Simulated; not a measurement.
# Al2Ag2Te4, PBE: a self-consistent calculation at fixed positions

Program: an electronic-structure code (development build), plane waves with its own PAW datasets. The cell is strained, with displaced atoms. It was generated, and needn't be a real material.

## Input

Lengths are in Å, energies in eV and positions fractional. Keys for the starting density, mixing and convergence are left out.

```yaml
crystal:
  lattice:
    - [-0.018228, 6.245662, 0.001309]
    - [6.316006, -0.018228, 0.00405]
    - [3.145084, 3.112487, -5.898958]
  atoms:
    - { symbol: Al, position: [0.522136, 0.550737, 0.961603] }
    - { symbol: Al, position: [0.231304, 0.753218, 0.506962] }
    - { symbol: Ag, position: [0.027662, 0.984576, 0.011883] }
    - { symbol: Ag, position: [0.745958, 0.234495, 0.509034] }
    - { symbol: Te, position: [0.372009, 0.342663, 0.815547] }
    - { symbol: Te, position: [0.623103, 0.108963, 0.221548] }
    - { symbol: Te, position: [0.885036, 0.899662, 0.710455] }
    - { symbol: Te, position: [0.15147, 0.635568, 0.186344] }
kpoints:
  mp_grid: { grid: [3, 3, 3], shift: [0.0, 0.0, 0.5] }
magnetization:
  spin_polarized: false
scf:
  occupations: { method: gaussian, width: 0.0116 }
  lower_state_search: "off"
hamiltonian:
  pseudopotentials: { kind: paw }
  xc: pbe
basis:
  ecutwfc: 420
```

## Result

- Free energy: -44175.9526 eV per cell, -5521.9941 eV per atom (its zero depends on the PAW datasets)
- Energy extrapolated to zero smearing: -44175.9526 eV per cell
- Valence electrons: 108
- k-points at the start of the run: 14
- Spin: not polarised

Electrons near each atom are the smooth valence density's integral over a sphere (radii in Å: Al 1.40, Ag 1.40, Te 1.40). The spheres may overlap, only waves up to 11 Å⁻¹ are summed, and the values aren't ionic charges.

| Atom | Electrons |
|---|---|
| Al 1 | 2.34 |
| Al 2 | 1.90 |
| Ag 3 | 18.38 |
| Ag 4 | 18.18 |
| Te 5 | 14.29 |
| Te 6 | 14.18 |
| Te 7 | 14.38 |
| Te 8 | 14.38 |

Long-wave Fourier components of the smooth valence density, as the integral over the cell of the density times exp(-iG·r), in electrons:

| h k l | d, Å | Re | Im |
|---|---|---|---|
| 0 0 1 | 5.902 | 9.78 | -0.10 |
| 0 1 0 | 5.572 | 21.6 | -14.4 |
| 0 1 1 | 5.566 | 10.4 | 13.0 |
| 1 0 0 | 5.521 | 13.3 | 9.91 |
| 1 0 1 | 5.519 | 8.27 | -24.3 |
| 1 -1 0 | 4.454 | -0.68 | -1.77 |
| 1 1 1 | 4.428 | -0.60 | 3.80 |
| 1 -1 1 | 3.556 | 27.1 | 33.9 |
| 1 -1 -1 | 3.554 | 22.2 | -43.7 |
| 1 1 0 | 3.544 | 30.7 | 42.4 |
| 1 1 2 | 3.540 | 36.7 | -40.6 |
| 0 1 -1 | 3.341 | 2.46 | 11.2 |
| 0 1 2 | 3.337 | 19.0 | -18.6 |
| 1 0 -1 | 3.330 | 10.6 | -23.2 |

This state isn't known to be the ground state.
